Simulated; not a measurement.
# Be4, r2SCAN: a self-consistent calculation at fixed positions

Program: an electronic-structure code (development build), plane waves with its own PAW datasets. The cell is strained, with displaced atoms. It was generated, and needn't be a real material.

## Input

Lengths are in Å, energies in eV and positions fractional. Keys for the starting density, mixing and convergence are left out.

```yaml
crystal:
  lattice:
    - [3.295393, 1.933189, 0.037496]
    - [-1.100613, 1.936911, 0.018447]
    - [2.212918, 0.040106, 3.573701]
  atoms:
    - { symbol: Be, position: [0.068436, 0.596079, 0.221061] }
    - { symbol: Be, position: [0.511964, 0.095744, 0.24792] }
    - { symbol: Be, position: [0.493371, 0.818938, 0.724859] }
    - { symbol: Be, position: [0.954598, 0.466856, 0.747973] }
kpoints:
  mp_grid: { grid: [5, 8, 5], shift: [0.0, 0.0, 0.5] }
magnetization:
  spin_polarized: false
scf:
  occupations: { method: methfessel_paxton, width: 0.0489 }
  lower_state_search: "off"
hamiltonian:
  pseudopotentials: { kind: paw }
  xc: r2scan
basis:
  ecutwfc: 500
```

## Result

- Free energy: -372.9002 eV per cell, -93.2251 eV per atom (its zero depends on the PAW datasets)
- Energy extrapolated to zero smearing: -372.9002 eV per cell
- Valence electrons: 8
- k-points at the start of the run: 101
- Spin: not polarised

Electrons near each atom are the smooth valence density's integral over a sphere (radii in Å: Be 1.31). The spheres may overlap, only waves up to 11 Å⁻¹ are summed, and the values aren't ionic charges.

| Atom | Electrons |
|---|---|
| Be 1 | 2.51 |
| Be 2 | 2.54 |
| Be 3 | 2.54 |
| Be 4 | 2.50 |

Long-wave Fourier components of the smooth valence density, as its integral over the cell times exp(-iG·r), in electrons:

| h k l | d, Å | Re | Im |
|---|---|---|---|
| 0 0 1 | 3.563 | 0.03 | 0.00 |
| 1 0 1 | 3.394 | -0.26 | 0.00 |
| 1 0 0 | 3.340 | -0.12 | -0.09 |
| 0 1 0 | 2.136 | -0.08 | 0.13 |
| 0 1 -1 | 2.116 | 0.12 | 0.10 |
| 1 0 -1 | 2.000 | 0.09 | -0.01 |
| 1 1 0 | 1.936 | -0.15 | 0.00 |
| 1 -1 1 | 1.913 | -0.08 | 0.02 |
| 2 0 1 | 1.910 | -0.06 | 0.00 |
| 0 0 2 | 1.782 | 0.16 | 0.03 |
| 1 1 1 | 1.718 | -0.17 | -0.03 |
| 2 0 2 | 1.697 | 0.25 | 0.03 |
| 1 -1 0 | 1.688 | 0.22 | 0.00 |
| 1 1 -1 | 1.684 | 0.19 | -0.02 |

This state isn't known to be the ground state.
